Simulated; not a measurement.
# Pb2Cl4, PBEsol: a self-consistent calculation at fixed positions

Program: an electronic-structure code (development build), plane waves with its own PAW datasets. The cell is a known structure type with other elements put in, then strained and with its atoms displaced. It was generated, and needn't be a real material.

## Input

Lengths are in Å, energies in eV and positions fractional. Keys for the starting density, mixing and convergence are left out.

```yaml
crystal:
  lattice:
    - [4.416041, -0.034624, -0.016487]
    - [-0.034624, 4.272723, -0.054955]
    - [-0.029064, -0.096876, 7.832697]
  atoms:
    - { symbol: Pb, position: [0.990541, 0.483577, 0.242153] }
    - { symbol: Pb, position: [0.528835, 0.053134, 0.802355] }
    - { symbol: Cl, position: [0.97533, 0.542925, 0.66028] }
    - { symbol: Cl, position: [0.563337, 0.029288, 0.348802] }
    - { symbol: Cl, position: [0.009184, 0.005092, 0.975967] }
    - { symbol: Cl, position: [0.499115, 0.491357, 0.996269] }
kpoints:
  mp_grid: { grid: [4, 4, 3], shift: [0.5, 0.5, 0.5] }
magnetization:
  spin_polarized: false
scf:
  occupations: { method: fermi_dirac }
  lower_state_search: "off"
hamiltonian:
  pseudopotentials: { kind: paw }
  xc: pbesol
basis:
  ecutwfc: 420
```

## Result

- Free energy: -27758.4364 eV per cell, -4626.4061 eV per atom (its zero depends on the PAW datasets)
- Energy extrapolated to zero smearing: -27758.4364 eV per cell
- Valence electrons: 56
- k-points at the start of the run: 24
- Spin: not polarised

Electrons near each atom are the smooth valence density's integral over a sphere (radii in Å: Pb 1.40, Cl 1.28). The spheres may overlap, only waves up to 11 Å⁻¹ are summed, and the values aren't ionic charges.

| Atom | Electrons |
|---|---|
| Pb 1 | 11.75 |
| Pb 2 | 12.01 |
| Cl 3 | 6.15 |
| Cl 4 | 6.14 |
| Cl 5 | 6.31 |
| Cl 6 | 6.34 |

Long-wave Fourier components of the smooth valence density, as its integral over the cell times exp(-iG·r), in electrons:

| h k l | d, Å | Re | Im |
|---|---|---|---|
| 0 0 1 | 7.831 | 10.0 | 0.77 |
| 1 0 0 | 4.415 | 0.47 | 4.88 |
| 0 1 0 | 4.271 | -0.36 | -4.22 |
| 0 0 2 | 3.915 | -10.9 | 6.44 |
| 1 0 -1 | 3.859 | -2.36 | 8.50 |
| 1 0 1 | 3.833 | -2.58 | -10.8 |
| 0 1 -1 | 3.790 | 1.84 | -11.8 |
| 0 1 1 | 3.711 | 2.16 | 8.57 |
| 1 -1 0 | 3.095 | -14.9 | -1.82 |
| 1 1 0 | 3.046 | -13.5 | 4.80 |
| 1 0 -2 | 2.941 | -0.58 | 7.94 |
| 0 1 -2 | 2.923 | -0.97 | -9.68 |
| 1 0 2 | 2.918 | -3.51 | -12.4 |
| 1 -1 1 | 2.891 | 10.6 | 0.82 |

This state isn't known to be the ground state.
